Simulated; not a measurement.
# Mg3Pt2Si2, r2SCAN: a self-consistent calculation at fixed positions

Program: an electronic-structure code (development build), plane waves with its own PAW datasets. The cell is a crystal's, with a point defect. It was generated, and needn't be a real material.

## Input

Lengths are in Å, energies in eV and positions fractional. Keys for the starting density, mixing and convergence are left out.

```yaml
crystal:
  lattice:
    - [2.153901, 3.738301, -0.002037]
    - [-2.14042, 3.730518, 0.006204]
    - [-0.016548, 0.00483, 8.671787]
  atoms:
    - { symbol: Mg, position: [0.393876, 0.216287, 0.581087] }
    - { symbol: Mg, position: [0.688252, 0.686821, 0.121068] }
    - { symbol: Mg, position: [0.673071, 0.699019, 0.400544] }
    - { symbol: Pt, position: [0.370161, 0.328185, 0.203423] }
    - { symbol: Pt, position: [0.634607, 0.681173, 0.76322] }
    - { symbol: Si, position: [0.013841, 0.044824, 0.263273] }
    - { symbol: Si, position: [0.020381, 0.952795, 0.766401] }
kpoints:
  mp_grid: { grid: [5, 5, 2], shift: [0.5, 0.0, 0.5] }
magnetization:
  spin_polarized: false
scf:
  occupations: { method: cold, width: 0.279 }
  lower_state_search: "off"
hamiltonian:
  pseudopotentials: { kind: paw }
  xc: r2scan
basis:
  ecutwfc: 500
```

## Result

- Free energy: -32131.9221 eV per cell, -4590.2746 eV per atom (its zero depends on the PAW datasets)
- Energy extrapolated to zero smearing: -32131.9251 eV per cell
- Valence electrons: 74
- k-points at the start of the run: 25
- Spin: not polarised

Electrons near each atom are the smooth valence density's integral over a sphere (radii in Å: Mg 1.40, Pt 1.40, Si 1.40). The spheres may overlap, only waves up to 11 Å⁻¹ are summed, and the values aren't ionic charges.

| Atom | Electrons |
|---|---|
| Mg 1 | 8.98 |
| Mg 2 | 9.28 |
| Mg 3 | 9.08 |
| Pt 4 | 17.23 |
| Pt 5 | 17.10 |
| Si 6 | 3.50 |
| Si 7 | 3.33 |

Long-wave Fourier components of the smooth valence density, as its integral over the cell times exp(-iG·r), in electrons:

| h k l | d, Å | Re | Im |
|---|---|---|---|
| 0 0 1 | 8.672 | -2.61 | -6.75 |
| 0 0 2 | 4.336 | -22.6 | -12.0 |
| 1 1 0 | 3.734 | -22.9 | -6.04 |
| 1 0 0 | 3.729 | -26.7 | 9.05 |
| 0 1 0 | 3.717 | -11.9 | 7.22 |
| 1 1 1 | 3.431 | 16.1 | 1.69 |
| 1 0 -1 | 3.429 | 9.34 | 0.80 |
| 1 1 -1 | 3.429 | -8.40 | -3.80 |
| 1 0 1 | 3.422 | -3.77 | 2.76 |
| 0 1 1 | 3.421 | -13.3 | 7.93 |
| 0 1 -1 | 3.412 | 5.90 | -1.11 |
| 0 0 3 | 2.891 | -13.3 | -8.25 |
| 1 1 2 | 2.831 | 11.2 | 8.13 |
| 1 0 -2 | 2.831 | 15.3 | -8.45 |

This state isn't known to be the ground state.
